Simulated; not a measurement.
# Ag6Se4Rb2, r2SCAN: a self-consistent calculation at fixed positions

Program: an electronic-structure code (development build), plane waves with its own PAW datasets. The cell is a known structure type with other elements put in, at an estimated volume, with no exact symmetry. It was generated, and needn't be a real material.

## Input

Lengths are in Å, energies in eV and positions fractional. Keys for the starting density, mixing and convergence are left out.

```yaml
crystal:
  lattice:
    - [0.0483305, 4.5595492, -0.00232122]
    - [8.38317057, -2.18845453, -0.06222034]
    - [3.68618876, 0.04363239, -8.01175672]
  atoms:
    - { symbol: Ag, position: [0.069321, 0.102142, 0.608009] }
    - { symbol: Ag, position: [0.955792, 0.889164, 0.395546] }
    - { symbol: Se, position: [0.517169, 0.057196, 0.777092] }
    - { symbol: Se, position: [0.481673, 0.945998, 0.22845] }
    - { symbol: Ag, position: [0.594074, 0.181265, 0.362478] }
    - { symbol: Ag, position: [0.393753, 0.81932, 0.631143] }
    - { symbol: Ag, position: [0.68895, 0.384821, 0.557276] }
    - { symbol: Ag, position: [0.285295, 0.614226, 0.433912] }
    - { symbol: Se, position: [0.180802, 0.394358, 0.304857] }
    - { symbol: Se, position: [0.80186, 0.597691, 0.702496] }
    - { symbol: Rb, position: [0.165213, 0.275885, 0.9625] }
    - { symbol: Rb, position: [0.871709, 0.734099, 0.04865] }
kpoints:
  mp_grid: { grid: [4, 3, 3], shift: [0.0, 0.0, 0.0] }
magnetization:
  spin_polarized: false
scf:
  occupations: { method: fermi_dirac }
  lower_state_search: "off"
hamiltonian:
  pseudopotentials: { kind: paw }
  xc: r2scan
basis:
  ecutwfc: 500
```

## Result

- Free energy: -74098.1269 eV per cell, -6174.8439 eV per atom (its zero depends on the PAW datasets)
- Energy extrapolated to zero smearing: -74098.1212 eV per cell
- Valence electrons: 196
- k-points at the start of the run: 19
- Spin: not polarised

Electrons near each atom are the smooth valence density's integral over a sphere (radii in Å: Ag 1.40, Se 1.40, Rb 1.40). The spheres may overlap, only waves up to 11 Å⁻¹ are summed, and the values aren't ionic charges.

| Atom | Electrons |
|---|---|
| Ag 1 | 18.05 |
| Ag 2 | 18.06 |
| Se 3 | 15.06 |
| Se 4 | 15.08 |
| Ag 5 | 17.99 |
| Ag 6 | 17.97 |
| Ag 7 | 18.08 |
| Ag 8 | 18.09 |
| Se 9 | 15.03 |
| Se 10 | 15.00 |
| Rb 11 | 7.46 |
| Rb 12 | 7.46 |

Long-wave Fourier components of the smooth valence density, as its integral over the cell times exp(-iG·r), in electrons:

| h k l | d, Å | Re | Im |
|---|---|---|---|
| 0 0 1 | 7.984 | -74.4 | -1.43 |
| 0 1 0 | 7.610 | 18.1 | -0.17 |
| 0 1 1 | 7.260 | -1.44 | -0.28 |
| 0 1 -1 | 4.616 | 7.12 | -0.84 |
| 1 0 0 | 4.390 | -14.6 | -4.40 |
| 0 1 2 | 4.383 | -7.21 | -0.96 |
| 1 -1 0 | 4.344 | -20.7 | -6.06 |
| 0 2 1 | 4.196 | 22.8 | 0.96 |
| 1 0 1 | 4.064 | -12.3 | 0.76 |
| 1 -1 -1 | 4.025 | -12.9 | 0.08 |
| 0 0 2 | 3.992 | -10.5 | 2.00 |
| 0 2 0 | 3.805 | 7.70 | 1.09 |
| 1 0 -1 | 3.661 | 15.2 | 3.98 |
| 1 -1 1 | 3.636 | 27.6 | 5.19 |

This state isn't known to be the ground state.
